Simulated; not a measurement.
# Au2SmSi2, a composed functional: a self-consistent calculation at fixed positions

Program: an electronic-structure code (development build), plane waves with its own PAW datasets. The cell is a known structure type with other elements put in, at an estimated volume. It was generated, and needn't be a real material.

## Input

Lengths are in Å, energies in eV and positions fractional. Keys for the starting density, mixing and convergence are left out.

```yaml
crystal:
  lattice:
    - [0.0, 4.396364, 0.0]
    - [4.396364, 0.0, 0.0]
    - [2.198182, 2.198182, -5.153191]
  atoms:
    - { symbol: Au, position: [0.75, 0.25, 0.5] }
    - { symbol: Au, position: [0.25, 0.75, 0.5] }
    - { symbol: Sm, position: [0.0, 0.0, 0.0] }
    - { symbol: Si, position: [0.375, 0.375, 0.25] }
    - { symbol: Si, position: [0.625, 0.625, 0.75] }
kpoints:
  mp_grid: { grid: [5, 5, 4], shift: [0.0, 0.0, 0.0] }
magnetization:
  spin_polarized: false
scf:
  occupations: { method: gaussian, width: 0.0273 }
  lower_state_search: standard
hamiltonian:
  pseudopotentials: { kind: paw }
  xc: { exchange: r2scan, correlation: pbe }
basis:
  ecutwfc: 500
```

## Result

- Free energy: -35856.4068 eV per cell, -7171.2814 eV per atom (its zero depends on the PAW datasets)
- Energy extrapolated to zero smearing: -35856.4060 eV per cell
- Valence electrons: 62
- k-points at the start of the run: 33
- Spin: not polarised

Electrons near each atom are the smooth valence density's integral over a sphere (radii in Å: Au 1.40, Sm 1.40, Si 1.40). The spheres may overlap, only waves up to 11 Å⁻¹ are summed, and the values aren't ionic charges.

| Atom | Electrons |
|---|---|
| Au 1 | 18.04 |
| Au 2 | 18.04 |
| Sm 3 | 13.62 |
| Si 4 | 3.45 |
| Si 5 | 3.45 |

Long-wave Fourier components of the smooth valence density, as its integral over the cell times exp(-iG·r), in electrons:

| h k l | d, Å | Re | Im |
|---|---|---|---|
| 0 0 1 | 5.153 | -19.4 | 0.00 |
| 0 1 0 | 4.044 | 8.14 | 0.00 |
| 0 1 1 | 4.044 | 8.15 | 0.00 |
| 1 0 0 | 4.044 | 8.14 | 0.00 |
| 1 0 1 | 4.044 | 8.15 | 0.00 |
| 1 1 1 | 3.109 | -13.0 | 0.00 |
| 1 -1 0 | 3.109 | -13.0 | 0.00 |
| 0 1 2 | 2.707 | 8.79 | 0.00 |
| 0 1 -1 | 2.707 | 8.80 | 0.00 |
| 1 0 2 | 2.707 | 8.79 | 0.00 |
| 1 0 -1 | 2.707 | 8.80 | 0.00 |
| 1 1 0 | 2.662 | 28.5 | 0.00 |
| 1 1 2 | 2.662 | 28.5 | 0.00 |
| 1 -1 1 | 2.662 | 28.5 | 0.00 |

This state isn't known to be the ground state.
